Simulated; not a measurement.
# AsO2H2, r2SCAN: a self-consistent calculation at fixed positions

Program: an electronic-structure code (development build), plane waves with its own PAW datasets. The system is an isolated atom, molecule or cluster in a periodic box.

## Input

Lengths are in Å, energies in eV and positions fractional. Keys for the starting density, mixing and convergence are left out.

```yaml
crystal:
  lattice:
    - [10.977149, 0.0, 0.0]
    - [0.0, 12.444932, 0.0]
    - [0.0, 0.0, 11.560564]
  atoms:
    - { symbol: As, position: [0.477863148, 0.385431213, 0.467732515], spin: 1.0 }
    - { symbol: O, position: [0.561784349, 0.517723353, 0.460333061] }
    - { symbol: O, position: [0.485591933, 0.577872065, 0.401488871] }
    - { symbol: H, position: [0.477767942, 0.376406598, 0.598511129] }
    - { symbol: H, position: [0.438215651, 0.623593402, 0.456680276] }
kpoints:
  mp_grid: { grid: [1, 1, 1], shift: [0.0, 0.0, 0.0] }
magnetization:
  spin_polarized: true
scf:
  occupations: { method: fermi_dirac }
hamiltonian:
  pseudopotentials: { kind: paw }
  xc: r2scan
basis:
  ecutwfc: 500
```

## Result

- Free energy: -6027.5361 eV per cell, -1205.5072 eV per atom (its zero depends on the PAW datasets)
- Energy extrapolated to zero smearing: -6027.5361 eV per cell
- Valence electrons: 29
- k-points at the start of the run: 1
- Spin: collinear
- Total spin moment of the cell: about 1.0 μB

Electrons near each atom are the smooth valence density's integral over a sphere (radii in Å: As 1.40, O 0.95, H 0.66). The spheres may overlap, only waves up to 11 Å⁻¹ are summed, and the values aren't ionic charges. The spin moments are the program's own, from other spheres that don't overlap.

| Atom | Electrons | Spin moment, μB |
|---|---|---|
| As 1 | 14.17 | 0.07 |
| O 2 | 5.93 | 0.01 |
| O 3 | 6.06 | 0.02 |
| H 4 | 0.71 | -0.01 |
| H 5 | 0.98 | 0.00 |

Long-wave Fourier components of the smooth valence density, as its integral over the cell times exp(-iG·r), in electrons:

| h k l | d, Å | Re | Im |
|---|---|---|---|
| 0 1 0 | 12.445 | -23.4 | -6.17 |
| 0 0 1 | 11.561 | -26.3 | -7.57 |
| 1 0 0 | 10.977 | -27.4 | -0.66 |
| 0 1 1 | 8.470 | 21.7 | 12.6 |
| 0 1 -1 | 8.470 | 20.8 | -0.16 |
| 1 1 0 | 8.232 | 20.9 | 5.94 |
| 1 -1 0 | 8.232 | 23.3 | -5.90 |
| 1 0 1 | 7.960 | 24.6 | 7.69 |
| 1 0 -1 | 7.960 | 25.0 | -6.66 |
| 1 1 1 | 6.706 | -19.2 | -11.8 |
| 1 1 -1 | 6.706 | -18.5 | 0.04 |
| 1 -1 1 | 6.706 | -20.7 | -0.05 |
| 1 -1 -1 | 6.706 | -21.7 | 12.1 |
| 0 2 0 | 6.223 | 10.4 | 7.44 |

This state isn't known to be the ground state.
